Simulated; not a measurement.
# Ce2Zn4, PBE: a self-consistent calculation at fixed positions

Program: an electronic-structure code (development build), plane waves with its own PAW datasets. The cell is a known structure type with other elements put in, at an estimated volume. It was generated, and needn't be a real material.

## Input

Lengths are in Å, energies in eV and positions fractional. Keys for the starting density, mixing and convergence are left out.

```yaml
crystal:
  lattice:
    - [0.0, 3.904818, 3.904818]
    - [3.904818, 0.0, 3.904818]
    - [3.904818, 3.904818, 0.0]
  atoms:
    - { symbol: Ce, position: [0.0, 0.0, 0.0] }
    - { symbol: Ce, position: [0.25, 0.25, 0.25] }
    - { symbol: Zn, position: [0.625, 0.625, 0.625] }
    - { symbol: Zn, position: [0.125, 0.625, 0.625] }
    - { symbol: Zn, position: [0.625, 0.625, 0.125] }
    - { symbol: Zn, position: [0.625, 0.125, 0.625] }
kpoints:
  mp_grid: { grid: [4, 4, 4], shift: [0.0, 0.0, 0.0] }
magnetization:
  spin_polarized: false
scf:
  occupations: { method: fermi_dirac }
  lower_state_search: "off"
hamiltonian:
  pseudopotentials: { kind: paw }
  xc: pbe
basis:
  ecutwfc: 420
```

## Result

- Free energy: -26429.1065 eV per cell, -4404.8511 eV per atom (its zero depends on the PAW datasets)
- Energy extrapolated to zero smearing: -26428.8987 eV per cell
- Valence electrons: 72
- k-points at the start of the run: 8
- Spin: not polarised

Electrons near each atom are the smooth valence density's integral over a sphere (radii in Å: Ce 1.40, Zn 1.40). The spheres may overlap, only waves up to 11 Å⁻¹ are summed, and the values aren't ionic charges.

| Atom | Electrons |
|---|---|
| Ce 1 | 9.39 |
| Ce 2 | 9.39 |
| Zn 3 | 11.31 |
| Zn 4 | 11.31 |
| Zn 5 | 11.31 |
| Zn 6 | 11.31 |

Long-wave Fourier components of the smooth valence density, as the integral over the cell of the density times exp(-iG·r), in electrons:

| h k l | d, Å | Re | Im |
|---|---|---|---|
| 0 0 1 | 4.509 | -6.69 | 6.69 |
| 0 1 0 | 4.509 | -6.69 | 6.69 |
| 1 0 0 | 4.509 | -6.69 | 6.69 |
| 1 1 1 | 4.509 | -6.69 | -6.69 |
| 0 1 -1 | 2.761 | 7.68 | 0.00 |
| 1 0 -1 | 2.761 | 7.68 | 0.00 |
| 1 1 2 | 2.761 | 7.68 | 0.00 |
| 1 2 1 | 2.761 | 7.68 | 0.00 |
| 1 -1 0 | 2.761 | 7.68 | 0.00 |
| 2 1 1 | 2.761 | 7.68 | 0.00 |
| 0 2 1 | 2.355 | 12.9 | 12.9 |
| 1 2 2 | 2.355 | 12.9 | -12.9 |
| 2 0 1 | 2.355 | 12.9 | 12.9 |
| 2 1 2 | 2.355 | 12.9 | -12.9 |

This state isn't known to be the ground state. Spin polarisation was switched off, and a magnetic state may lie much lower.
